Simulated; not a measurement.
# Al2H6, r2SCAN: a self-consistent calculation at fixed positions

Program: an electronic-structure code (development build), plane waves with its own PAW datasets. The cell matches entry 1523717 of the Crystallography Open Database, at 1.010 times its volume per atom.

## Input

Lengths are in Å, energies in eV and positions fractional. Keys for the starting density, mixing and convergence are left out.

```yaml
crystal:
  lattice:
    - [4.241789, 0.0, 0.0]
    - [-2.120894, 3.673497, 0.0]
    - [-2.120894, 1.224499, 3.761113]
  atoms:
    - { symbol: Al, position: [0.0, 0.0, 0.0] }
    - { symbol: Al, position: [0.5, 0.5, 0.5] }
    - { symbol: H, position: [0.88, 0.75, 0.75] }
    - { symbol: H, position: [0.25, 0.38, 0.75] }
    - { symbol: H, position: [0.62, 0.12, 0.75] }
    - { symbol: H, position: [0.12, 0.25, 0.25] }
    - { symbol: H, position: [0.75, 0.62, 0.25] }
    - { symbol: H, position: [0.38, 0.88, 0.25] }
kpoints:
  mp_grid: { grid: [5, 5, 5], shift: [0.0, 0.0, 0.5] }
magnetization:
  spin_polarized: false
scf:
  occupations: { method: gaussian, width: 0.0184 }
  lower_state_search: "off"
hamiltonian:
  pseudopotentials: { kind: paw }
  xc: r2scan
basis:
  ecutwfc: 500
```

## Result

- Free energy: -1176.7797 eV per cell, -147.0975 eV per atom (its zero depends on the PAW datasets)
- Energy extrapolated to zero smearing: -1176.7797 eV per cell
- Valence electrons: 12
- k-points at the start of the run: 19
- Spin: not polarised

Electrons near each atom are the smooth valence density's integral over a sphere (radii in Å: Al 1.40, H 0.66). The spheres may overlap, only waves up to 11 Å⁻¹ are summed, and the values aren't ionic charges.

| Atom | Electrons |
|---|---|
| Al 1 | 2.82 |
| Al 2 | 2.82 |
| H 3 | 0.80 |
| H 4 | 0.80 |
| H 5 | 0.80 |
| H 6 | 0.80 |
| H 7 | 0.80 |
| H 8 | 0.80 |

Long-wave Fourier components of the smooth valence density, as its integral over the cell times exp(-iG·r), in electrons:

| h k l | d, Å | Re | Im |
|---|---|---|---|
| 0 1 1 | 3.078 | 1.62 | 0.00 |
| 1 0 -1 | 3.078 | 1.62 | 0.00 |
| 1 -1 0 | 3.078 | 1.62 | 0.00 |
| 0 1 -1 | 2.237 | -0.55 | 0.00 |
| 1 0 1 | 2.237 | -0.55 | 0.00 |
| 1 -1 -2 | 2.237 | -0.55 | 0.00 |
| 1 -2 -1 | 2.121 | -1.75 | 0.00 |
| 1 1 0 | 2.121 | -1.75 | 0.00 |
| 2 -1 -1 | 2.121 | -1.75 | 0.00 |
| 0 0 2 | 1.881 | -3.23 | 0.00 |
| 1 1 1 | 1.847 | -2.35 | 0.00 |
| 1 1 -1 | 1.847 | 2.35 | 0.00 |
| 1 -2 0 | 1.847 | -2.35 | 0.00 |
| 1 -2 -2 | 1.847 | 2.35 | 0.00 |

This state isn't known to be the ground state.
